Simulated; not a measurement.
# Ba4Pd2H6, PBE: a self-consistent calculation at fixed positions

Program: an electronic-structure code (development build), plane waves with its own PAW datasets. The cell is a slab in vacuum. It was generated, and needn't be a real material.

## Input

Lengths are in Å, energies in eV and positions fractional. Keys for the starting density, mixing and convergence are left out.

```yaml
crystal:
  lattice:
    - [3.95777, 0.0, 0.0]
    - [0.232262, -3.730107, 0.0]
    - [0.0, 0.0, 25.880538]
  atoms:
    - { symbol: Ba, position: [0.236069, 0.251764, 0.051972] }
    - { symbol: Ba, position: [0.729788, 0.722593, 0.302805] }
    - { symbol: Ba, position: [0.229209, 0.191984, 0.201001] }
    - { symbol: Ba, position: [0.762692, 0.649808, 0.446976] }
    - { symbol: Pd, position: [0.748672, 0.738642, 0.128199] }
    - { symbol: Pd, position: [0.264158, 0.158237, 0.377116] }
    - { symbol: H, position: [0.242855, 0.722653, 0.123999] }
    - { symbol: H, position: [0.727086, 0.17084, 0.377514] }
    - { symbol: H, position: [0.764028, 0.707045, 0.199059] }
    - { symbol: H, position: [0.241, 0.142288, 0.45496] }
    - { symbol: H, position: [0.770892, 0.726633, 0.047476] }
    - { symbol: H, position: [0.214446, 0.194837, 0.302536] }
kpoints:
  mp_grid: { grid: [5, 5, 1], shift: [0.5, 0.0, 0.0] }
magnetization:
  spin_polarized: false
scf:
  occupations: { method: cold, width: 0.0318 }
  lower_state_search: "off"
hamiltonian:
  pseudopotentials: { kind: paw }
  xc: pbe
basis:
  ecutwfc: 420
```

## Result

- Free energy: -37842.4341 eV per cell, -3153.5362 eV per atom (its zero depends on the PAW datasets)
- Energy extrapolated to zero smearing: -37842.4342 eV per cell
- Valence electrons: 82
- k-points at the start of the run: 13
- Spin: not polarised

Electrons near each atom are the smooth valence density's integral over a sphere (radii in Å: Ba 1.40, Pd 1.40, H 0.66). The spheres may overlap, only waves up to 11 Å⁻¹ are summed, and the values aren't ionic charges.

| Atom | Electrons |
|---|---|
| Ba 1 | 7.42 |
| Ba 2 | 7.49 |
| Ba 3 | 7.48 |
| Ba 4 | 7.43 |
| Pd 5 | 17.36 |
| Pd 6 | 17.38 |
| H 7 | 0.64 |
| H 8 | 0.66 |
| H 9 | 0.66 |
| H 10 | 0.63 |
| H 11 | 0.62 |
| H 12 | 0.65 |

Long-wave Fourier components of the smooth valence density, as its integral over the cell times exp(-iG·r), in electrons:

| h k l | d, Å | Re | Im |
|---|---|---|---|
| 0 0 1 | 25.881 | -0.65 | -54.3 |
| 0 0 2 | 12.940 | -0.37 | 0.46 |
| 0 0 3 | 8.627 | -0.74 | -30.3 |
| 0 0 4 | 6.470 | -25.2 | 2.03 |
| 0 0 5 | 5.176 | 2.06 | 8.76 |
| 0 0 6 | 4.313 | 0.16 | -0.42 |
| 1 0 0 | 3.950 | -0.12 | 0.05 |
| 1 0 1 | 3.905 | 1.76 | 8.45 |
| 1 0 -1 | 3.905 | 1.04 | 7.67 |
| 1 0 2 | 3.778 | 16.3 | -2.80 |
| 1 0 -2 | 3.778 | -15.3 | 1.18 |
| 0 1 0 | 3.730 | 5.18 | 1.80 |
| 0 0 7 | 3.697 | 1.78 | 4.15 |
| 0 1 1 | 3.692 | -1.85 | 4.81 |

This state isn't known to be the ground state.
